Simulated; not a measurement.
# Ni2Yb2, PBE: a self-consistent calculation at fixed positions

Program: an electronic-structure code (development build), plane waves with its own PAW datasets. The cell is a known structure type with other elements put in, at an estimated volume. It was generated, and needn't be a real material.

## Input

Lengths are in Å, energies in eV and positions fractional. Keys for the starting density, mixing and convergence are left out.

```yaml
crystal:
  lattice:
    - [6.490198, 0.0, 0.0]
    - [0.0, 3.245099, 0.0]
    - [0.0, 0.0, 3.245099]
  atoms:
    - { symbol: Ni, position: [0.0, 0.0, 0.0], spin: 1.11, spin_axis: [0.0, 0.0, 1.0] }
    - { symbol: Yb, position: [0.25, 0.5, 0.5] }
    - { symbol: Ni, position: [0.5, 0.0, 0.0], spin: 1.11, spin_axis: [0.86603, 0.0, -0.5] }
    - { symbol: Yb, position: [0.75, 0.5, 0.5] }
kpoints:
  mp_grid: { grid: [3, 6, 6], shift: [0.0, 0.5, 0.5] }
magnetization:
  noncollinear: true
  spin_orbit: false
scf:
  occupations: { method: fermi_dirac }
hamiltonian:
  pseudopotentials: { kind: paw }
  xc: pbe
basis:
  ecutwfc: 420
```

## Result

The moments were held by a constraint that the input above leaves out: spin_locking {"lock_directions": true}.

- Free energy: -39270.1337 eV per cell, -9817.5334 eV per atom (its zero depends on the PAW datasets)
- Energy extrapolated to zero smearing: -39269.9937 eV per cell
- Valence electrons: 84
- k-points at the start of the run: 12
- Spin: spinor wavefunctions, with every site's spin moment under 0.01 μB

Electrons near each atom are the smooth valence density's integral over a sphere (radii in Å: Ni 1.38, Yb 1.40). The spheres may overlap, only waves up to 11 Å⁻¹ are summed, and the values aren't ionic charges.

| Atom | Electrons |
|---|---|
| Ni 1 | 17.61 |
| Yb 2 | 22.29 |
| Ni 3 | 17.61 |
| Yb 4 | 22.29 |

Long-wave Fourier components of the smooth valence density, as the integral over the cell of the density times exp(-iG·r), in electrons:

| h k l | d, Å | Re | Im |
|---|---|---|---|
| 0 0 1 | 3.245 | -6.03 | 0.00 |
| 0 1 0 | 3.245 | -6.03 | 0.00 |
| 2 0 0 | 3.245 | -6.06 | 0.00 |
| 0 1 1 | 2.295 | 50.3 | 0.00 |
| 0 1 -1 | 2.295 | 50.3 | 0.00 |
| 2 0 1 | 2.295 | 50.3 | 0.00 |
| 2 0 -1 | 2.295 | 50.3 | 0.00 |
| 2 1 0 | 2.295 | 50.3 | 0.00 |
| 2 -1 0 | 2.295 | 50.3 | 0.00 |
| 2 1 1 | 1.874 | -2.39 | 0.00 |
| 2 1 -1 | 1.874 | -2.39 | 0.00 |
| 2 -1 1 | 1.874 | -2.39 | 0.00 |
| 2 -1 -1 | 1.874 | -2.39 | 0.00 |
| 0 0 2 | 1.623 | 35.2 | 0.00 |
